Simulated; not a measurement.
# N4C4Na4S4, a composed functional: a self-consistent calculation at fixed positions

Program: an electronic-structure code (development build), plane waves with its own PAW datasets. The cell is a known structure type with other elements put in, at an estimated volume, with no exact symmetry. It was generated, and needn't be a real material.

## Input

Lengths are in Å, energies in eV and positions fractional. Keys for the starting density, mixing and convergence are left out.

```yaml
crystal:
  lattice:
    - [3.99440211, 0.0051381, 0.00499918]
    - [0.00713169, 5.52696315, -0.02003321]
    - [0.01644962, -0.04748407, 13.02882829]
  atoms:
    - { symbol: "N", position: [0.256744, 0.706334, 0.060075] }
    - { symbol: "N", position: [0.264094, 0.775495, 0.556461] }
    - { symbol: "N", position: [0.75372, 0.307249, 0.934199] }
    - { symbol: "N", position: [0.761158, 0.199582, 0.437333] }
    - { symbol: C, position: [0.245104, 0.87945, 0.110852] }
    - { symbol: C, position: [0.267587, 0.614927, 0.614153] }
    - { symbol: C, position: [0.734001, 0.098672, 0.877447] }
    - { symbol: C, position: [0.749715, 0.390872, 0.382669] }
    - { symbol: Na, position: [0.251855, 0.934867, 0.392812] }
    - { symbol: Na, position: [0.22111, 0.553756, 0.902962] }
    - { symbol: Na, position: [0.753071, 0.045382, 0.605842] }
    - { symbol: Na, position: [0.745147, 0.452777, 0.107812] }
    - { symbol: S, position: [0.235032, 0.116726, 0.188059] }
    - { symbol: S, position: [0.261774, 0.36562, 0.691156] }
    - { symbol: S, position: [0.75356, 0.873392, 0.819984] }
    - { symbol: S, position: [0.753974, 0.608475, 0.320978] }
kpoints:
  mp_grid: { grid: [5, 3, 2], shift: [0.5, 0.5, 0.5] }
magnetization:
  spin_polarized: false
scf:
  occupations: { method: fermi_dirac }
  lower_state_search: "off"
hamiltonian:
  pseudopotentials: { kind: paw }
  xc: { exchange: { slater: 0.34, rpbe: 0.66 }, correlation: vwn5 }
basis:
  ecutwfc: 420
```

## Result

- Free energy: -12132.6516 eV per cell, -758.2907 eV per atom (its zero depends on the PAW datasets)
- Energy extrapolated to zero smearing: -12132.6516 eV per cell
- Valence electrons: 96
- k-points at the start of the run: 15
- Spin: not polarised

Electrons near each atom are the smooth valence density's integral over a sphere (radii in Å: N 1.02, C 1.06, Na 1.40, S 1.32). The spheres may overlap, only waves up to 11 Å⁻¹ are summed, and the values aren't ionic charges.

| Atom | Electrons |
|---|---|
| N 1 | 5.40 |
| N 2 | 5.36 |
| N 3 | 4.96 |
| N 4 | 5.12 |
| C 5 | 4.89 |
| C 6 | 4.77 |
| C 7 | 4.59 |
| C 8 | 4.84 |
| Na 9 | 8.33 |
| Na 10 | 8.41 |
| Na 11 | 8.29 |
| Na 12 | 8.29 |
| S 13 | 5.68 |
| S 14 | 5.57 |
| S 15 | 6.09 |
| S 16 | 6.11 |

Long-wave Fourier components of the smooth valence density, as its integral over the cell times exp(-iG·r), in electrons:

| h k l | d, Å | Re | Im |
|---|---|---|---|
| 0 0 1 | 13.028 | 0.23 | -0.33 |
| 0 0 2 | 6.514 | 9.67 | 1.23 |
| 0 1 0 | 5.527 | -0.84 | 1.35 |
| 0 1 -1 | 5.101 | -15.9 | -0.49 |
| 0 1 1 | 5.075 | -15.0 | 0.60 |
| 0 0 3 | 4.343 | 0.46 | 0.02 |
| 0 1 -2 | 4.230 | -2.16 | 2.32 |
| 0 1 2 | 4.199 | -0.17 | 2.10 |
| 1 0 0 | 3.994 | 0.74 | 0.22 |
| 1 0 1 | 3.822 | 0.64 | -0.58 |
| 1 0 -1 | 3.816 | 1.71 | -0.36 |
| 0 1 -3 | 3.427 | -4.76 | 0.54 |
| 1 0 2 | 3.409 | -2.66 | 0.69 |
| 0 1 3 | 3.403 | -4.50 | 0.14 |

This state isn't known to be the ground state.
